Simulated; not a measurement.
# IrTm, PBE: a self-consistent calculation at fixed positions

Program: an electronic-structure code (development build), plane waves with its own PAW datasets. The cell is strained, with displaced atoms. It was generated, and needn't be a real material.

## Input

Lengths are in Å, energies in eV and positions fractional. Keys for the starting density, mixing and convergence are left out.

```yaml
crystal:
  lattice:
    - [3.290147, -0.000764, -0.026929]
    - [-0.000764, 3.304507, -0.018755]
    - [-0.026929, -0.018755, 3.319182]
  atoms:
    - { symbol: Ir, position: [0.001561, 0.980322, 0.975648], spin: 1.0 }
    - { symbol: Tm, position: [0.520148, 0.506551, 0.517468], spin: -2.0 }
kpoints:
  mp_grid: { grid: [6, 5, 5], shift: [0.5, 0.0, 0.5] }
magnetization:
  spin_polarized: true
scf:
  occupations: { method: gaussian, width: 0.0112 }
hamiltonian:
  pseudopotentials: { kind: paw }
  xc: pbe
basis:
  ecutwfc: 420
```

## Result

- Free energy: -24847.7260 eV per cell, -12423.8630 eV per atom (its zero depends on the PAW datasets)
- Energy extrapolated to zero smearing: -24847.7259 eV per cell
- Valence electrons: 40
- k-points at the start of the run: 75
- Spin: collinear
- Total spin moment of the cell: about -1.7 μB

Electrons near each atom are the smooth valence density's integral over a sphere (radii in Å: Ir 1.40, Tm 1.40). The spheres may overlap, only waves up to 11 Å⁻¹ are summed, and the values aren't ionic charges. The spin moments are the program's own, from other spheres that don't overlap.

| Atom | Electrons | Spin moment, μB |
|---|---|---|
| Ir 1 | 16.02 | -0.10 |
| Tm 2 | 21.16 | -1.63 |

Long-wave Fourier components of the smooth valence density, as its integral over the cell times exp(-iG·r), in electrons:

| h k l | d, Å | Re | Im |
|---|---|---|---|
| 0 0 1 | 3.319 | -5.66 | 3.53 |
| 0 1 0 | 3.304 | -5.76 | 2.04 |
| 1 0 0 | 3.290 | -5.55 | 2.00 |
| 1 0 -1 | 2.356 | 20.7 | -1.44 |
| 0 1 -1 | 2.355 | 20.7 | 0.68 |
| 1 -1 0 | 2.332 | 20.4 | -2.10 |
| 1 1 0 | 2.331 | 20.2 | -1.36 |
| 0 1 1 | 2.328 | 20.0 | 0.04 |
| 1 0 1 | 2.318 | 19.9 | -2.01 |
| 1 1 -1 | 1.925 | -5.84 | 0.44 |
| 1 -1 -1 | 1.911 | -6.04 | -1.72 |
| 1 -1 1 | 1.905 | -5.64 | 2.22 |
| 1 1 1 | 1.890 | -5.59 | 4.30 |
| 0 0 2 | 1.659 | 12.7 | -0.87 |

This state isn't known to be the ground state. An open f shell has many self-consistent states, and a run often ends in a higher one.
